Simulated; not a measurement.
# Cs2Gd2S4, PBE: a self-consistent calculation at fixed positions

Program: an electronic-structure code (development build), plane waves with its own PAW datasets. The cell is disordered. It was generated, and needn't be a real material.

## Input

Lengths are in Å, energies in eV and positions fractional. Keys for the starting density, mixing and convergence are left out.

```yaml
crystal:
  lattice:
    - [6.942236, -0.308375, 0.845126]
    - [-1.372588, 6.361937, 0.379801]
    - [1.297562, 0.111896, 6.294253]
  atoms:
    - { symbol: Cs, position: [0.394959, 0.879558, 0.985172] }
    - { symbol: Cs, position: [0.732393, 0.486128, 0.883322] }
    - { symbol: Gd, position: [0.968271, 0.127605, 0.084508] }
    - { symbol: Gd, position: [0.144323, 0.952843, 0.563519] }
    - { symbol: S, position: [0.103163, 0.378626, 0.494954] }
    - { symbol: S, position: [0.771928, 0.121277, 0.553447] }
    - { symbol: S, position: [0.952308, 0.583222, 0.310751] }
    - { symbol: S, position: [0.371431, 0.346096, 0.669412] }
kpoints:
  mp_grid: { grid: [3, 3, 3], shift: [0.5, 0.0, 0.0] }
magnetization:
  spin_polarized: false
scf:
  occupations: { method: fermi_dirac }
  lower_state_search: "off"
hamiltonian:
  pseudopotentials: { kind: paw }
  xc: pbe
basis:
  ecutwfc: 420
```

## Result

- Free energy: -33603.5872 eV per cell, -4200.4484 eV per atom (its zero depends on the PAW datasets)
- Energy extrapolated to zero smearing: -33602.6562 eV per cell
- Valence electrons: 78
- k-points at the start of the run: 14
- Spin: not polarised

Electrons near each atom are the smooth valence density's integral over a sphere (radii in Å: Cs 1.40, Gd 1.40, S 1.32). The spheres may overlap, only waves up to 11 Å⁻¹ are summed, and the values aren't ionic charges.

| Atom | Electrons |
|---|---|
| Cs 1 | 6.72 |
| Cs 2 | 6.72 |
| Gd 3 | 15.78 |
| Gd 4 | 15.83 |
| S 5 | 5.22 |
| S 6 | 5.24 |
| S 7 | 5.22 |
| S 8 | 5.19 |

Long-wave Fourier components of the smooth valence density, as its integral over the cell times exp(-iG·r), in electrons:

| h k l | d, Å | Re | Im |
|---|---|---|---|
| 1 0 0 | 6.393 | 24.7 | -6.68 |
| 0 1 0 | 6.276 | 16.3 | -11.2 |
| 0 0 1 | 6.051 | -3.54 | 4.54 |
| 1 0 1 | 5.390 | -0.62 | 1.54 |
| 1 -1 0 | 5.238 | 5.44 | -2.69 |
| 0 1 1 | 4.641 | -1.72 | -2.52 |
| 1 -1 1 | 4.358 | 9.38 | 15.6 |
| 0 1 -1 | 4.119 | -0.81 | -2.22 |
| 1 1 0 | 3.976 | 16.0 | -16.9 |
| 1 1 1 | 3.865 | 1.30 | -8.04 |
| 1 0 -1 | 3.803 | -8.08 | 20.5 |
| 1 -1 -1 | 3.655 | -10.4 | 9.05 |
| 2 0 1 | 3.325 | 16.4 | 4.81 |
| 2 -1 1 | 3.239 | 25.3 | 17.2 |

This state isn't known to be the ground state.
